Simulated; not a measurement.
# Ti4Si4Ho4, PBE: a self-consistent calculation at fixed positions

Program: an electronic-structure code (development build), plane waves with its own PAW datasets. The cell is disordered. It was generated, and needn't be a real material.

## Input

Lengths are in Å, energies in eV and positions fractional. Keys for the starting density, mixing and convergence are left out.

```yaml
crystal:
  lattice:
    - [5.550281, -0.725017, -0.73894]
    - [-0.830254, 7.622495, 0.189576]
    - [1.9044, -0.308358, 5.812452]
  atoms:
    - { symbol: Ti, position: [0.440618, 0.123354, 0.006949] }
    - { symbol: Ti, position: [0.694139, 0.028075, 0.469105] }
    - { symbol: Ti, position: [0.072509, 0.820873, 0.338279] }
    - { symbol: Ti, position: [0.19743, 0.18698, 0.434656] }
    - { symbol: Si, position: [0.503305, 0.786968, 0.751338] }
    - { symbol: Si, position: [0.361912, 0.634817, 0.143176] }
    - { symbol: Si, position: [0.260488, 0.961994, 0.683664] }
    - { symbol: Si, position: [0.653749, 0.544635, 0.276117] }
    - { symbol: Ho, position: [0.042776, 0.610103, 0.730406] }
    - { symbol: Ho, position: [0.983263, 0.345098, 0.114515] }
    - { symbol: Ho, position: [0.84635, 0.932919, 0.9915] }
    - { symbol: Ho, position: [0.493526, 0.432603, 0.717171] }
kpoints:
  mp_grid: { grid: [4, 3, 3], shift: [0.0, 0.0, 0.5] }
magnetization:
  spin_polarized: false
scf:
  occupations: { method: fermi_dirac }
  lower_state_search: "off"
hamiltonian:
  pseudopotentials: { kind: paw }
  xc: pbe
basis:
  ecutwfc: 420
```

## Result

- Free energy: -57807.3897 eV per cell, -4817.2825 eV per atom (its zero depends on the PAW datasets)
- Energy extrapolated to zero smearing: -57806.0995 eV per cell
- Valence electrons: 148
- k-points at the start of the run: 19
- Spin: not polarised

Electrons near each atom are the smooth valence density's integral over a sphere (radii in Å: Ti 1.40, Si 1.40, Ho 1.40). The spheres may overlap, only waves up to 11 Å⁻¹ are summed, and the values aren't ionic charges.

| Atom | Electrons |
|---|---|
| Ti 1 | 10.77 |
| Ti 2 | 10.81 |
| Ti 3 | 10.89 |
| Ti 4 | 10.86 |
| Si 5 | 3.71 |
| Si 6 | 3.49 |
| Si 7 | 3.88 |
| Si 8 | 3.35 |
| Ho 9 | 19.19 |
| Ho 10 | 19.14 |
| Ho 11 | 19.20 |
| Ho 12 | 19.16 |

Long-wave Fourier components of the smooth valence density, as its integral over the cell times exp(-iG·r), in electrons:

| h k l | d, Å | Re | Im |
|---|---|---|---|
| 0 1 0 | 7.450 | 0.49 | -6.04 |
| 0 0 1 | 6.014 | 11.6 | 10.1 |
| 1 0 0 | 5.396 | 20.6 | 0.36 |
| 1 -1 0 | 4.945 | 4.95 | -1.20 |
| 0 1 -1 | 4.718 | 14.9 | 17.7 |
| 0 1 1 | 4.643 | -7.67 | -26.1 |
| 1 0 1 | 4.430 | 12.7 | -4.63 |
| 1 -1 1 | 4.197 | 10.7 | 14.6 |
| 1 1 0 | 3.958 | -6.13 | 27.7 |
| 0 2 0 | 3.725 | 16.0 | 10.3 |
| 1 0 -1 | 3.700 | 7.48 | 29.2 |
| 1 -1 -1 | 3.529 | -15.1 | 7.51 |
| 1 1 1 | 3.510 | -30.4 | 5.60 |
| 1 -2 0 | 3.461 | 1.47 | 12.9 |

This state isn't known to be the ground state.
